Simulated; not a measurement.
# NaO2Rh, PBE: a self-consistent calculation at fixed positions

Program: an electronic-structure code (development build), plane waves with its own PAW datasets. The cell is strained, with displaced atoms. It was generated, and needn't be a real material.

## Input

Lengths are in Å, energies in eV and positions fractional. Keys for the starting density, mixing and convergence are left out.

```yaml
crystal:
  lattice:
    - [3.039551, -0.016792, -0.038491]
    - [-1.534318, 2.700992, 0.039013]
    - [-0.05463, -1.756915, 5.055376]
  atoms:
    - { symbol: Na, position: [0.020415, 0.989261, 0.991107] }
    - { symbol: O, position: [0.183575, 0.416351, 0.68688] }
    - { symbol: O, position: [0.810512, 0.522886, 0.279049] }
    - { symbol: Rh, position: [0.494107, 0.948104, 0.4923] }
kpoints:
  mp_grid: { grid: [7, 7, 4], shift: [0.0, 0.5, 0.0] }
magnetization:
  spin_polarized: false
scf:
  occupations: { method: fermi_dirac }
  lower_state_search: "off"
hamiltonian:
  pseudopotentials: { kind: paw }
  xc: pbe
basis:
  ecutwfc: 420
```

## Result

- Free energy: -9023.1824 eV per cell, -2255.7956 eV per atom (its zero depends on the PAW datasets)
- Energy extrapolated to zero smearing: -9023.1818 eV per cell
- Valence electrons: 38
- k-points at the start of the run: 99
- Spin: not polarised

Electrons near each atom are the smooth valence density's integral over a sphere (radii in Å: Na 1.40, O 0.95, Rh 1.40). The spheres may overlap, only waves up to 11 Å⁻¹ are summed, and the values aren't ionic charges.

| Atom | Electrons |
|---|---|
| Na 1 | 8.60 |
| O 2 | 5.74 |
| O 3 | 5.71 |
| Rh 4 | 16.86 |

Long-wave Fourier components of the smooth valence density, as the integral over the cell of the density times exp(-iG·r), in electrons:

| h k l | d, Å | Re | Im |
|---|---|---|---|
| 0 0 1 | 5.067 | -9.36 | -0.59 |
| 0 1 -1 | 2.644 | -3.24 | -2.57 |
| 1 -1 0 | 2.632 | -3.42 | 1.55 |
| 1 0 0 | 2.589 | -0.04 | -1.08 |
| 0 1 0 | 2.550 | 7.52 | 1.94 |
| 0 0 2 | 2.534 | 8.66 | 0.15 |
| 1 0 -1 | 2.501 | 7.34 | -0.54 |
| 1 -1 1 | 2.487 | 7.47 | -2.51 |
| 1 -1 -1 | 2.209 | 19.2 | -5.81 |
| 0 1 -2 | 2.182 | 19.6 | 1.33 |
| 1 0 1 | 2.150 | 18.1 | 0.87 |
| 0 1 1 | 2.030 | 2.30 | -0.82 |
| 1 0 -2 | 2.006 | -0.59 | -1.07 |
| 1 -1 2 | 1.973 | 2.27 | 0.96 |

This state isn't known to be the ground state.
